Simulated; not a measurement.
# As, a composed functional: a self-consistent calculation at fixed positions

Program: an electronic-structure code (development build), plane waves with its own PAW datasets. The system is an isolated atom, molecule or cluster in a periodic box.

## Input

Lengths are in Å, energies in eV and positions fractional. Keys for the starting density, mixing and convergence are left out.

```yaml
crystal:
  lattice:
    - [9.640336, 0.0, 0.0]
    - [0.0, 9.84208, 0.0]
    - [0.0, 0.0, 11.511613]
  atoms:
    - { symbol: As, position: [0.885703, 0.068793, 0.408253] }
kpoints:
  mp_grid: { grid: [1, 1, 1], shift: [0.0, 0.0, 0.0] }
magnetization:
  spin_polarized: false
scf:
  occupations: { method: fermi_dirac }
  lower_state_search: "off"
hamiltonian:
  pseudopotentials: { kind: paw }
  xc:
    exchange: { pbe: { weight: 1.0, kappa: 0.855, mu: 0.2731 } }
    correlation: pbe
basis:
  ecutwfc: 420
```

## Result

- Free energy: -4878.9357 eV per cell, -4878.9357 eV per atom (its zero depends on the PAW datasets)
- Energy extrapolated to zero smearing: -4878.7277 eV per cell
- Valence electrons: 15
- k-points at the start of the run: 1
- Spin: not polarised

Electrons near each atom are the smooth valence density's integral over a sphere (radii in Å: As 1.40). The spheres may overlap, only waves up to 11 Å⁻¹ are summed, and the values aren't ionic charges.

| Atom | Electrons |
|---|---|
| As 1 | 13.43 |

Long-wave Fourier components of the smooth valence density, as its integral over the cell times exp(-iG·r), in electrons:

| h k l | d, Å | Re | Im |
|---|---|---|---|
| 0 0 1 | 11.512 | -12.1 | -7.89 |
| 0 1 0 | 9.842 | 13.0 | -5.98 |
| 1 0 0 | 9.640 | 10.7 | 9.38 |
| 0 1 1 | 7.481 | -13.7 | -1.98 |
| 0 1 -1 | 7.481 | -7.36 | 11.7 |
| 1 0 1 | 7.391 | -3.76 | -13.3 |
| 1 0 -1 | 7.391 | -13.6 | -1.95 |
| 1 1 0 | 6.887 | 13.1 | 3.84 |
| 1 -1 0 | 6.887 | 5.56 | 12.4 |
| 1 1 1 | 5.910 | -8.58 | -10.0 |
| 1 1 -1 | 5.910 | -12.6 | 3.78 |
| 1 -1 1 | 5.910 | 2.05 | -13.0 |
| 1 -1 -1 | 5.910 | -11.1 | -7.16 |
| 0 0 2 | 5.756 | 5.32 | 12.0 |

This state isn't known to be the ground state.
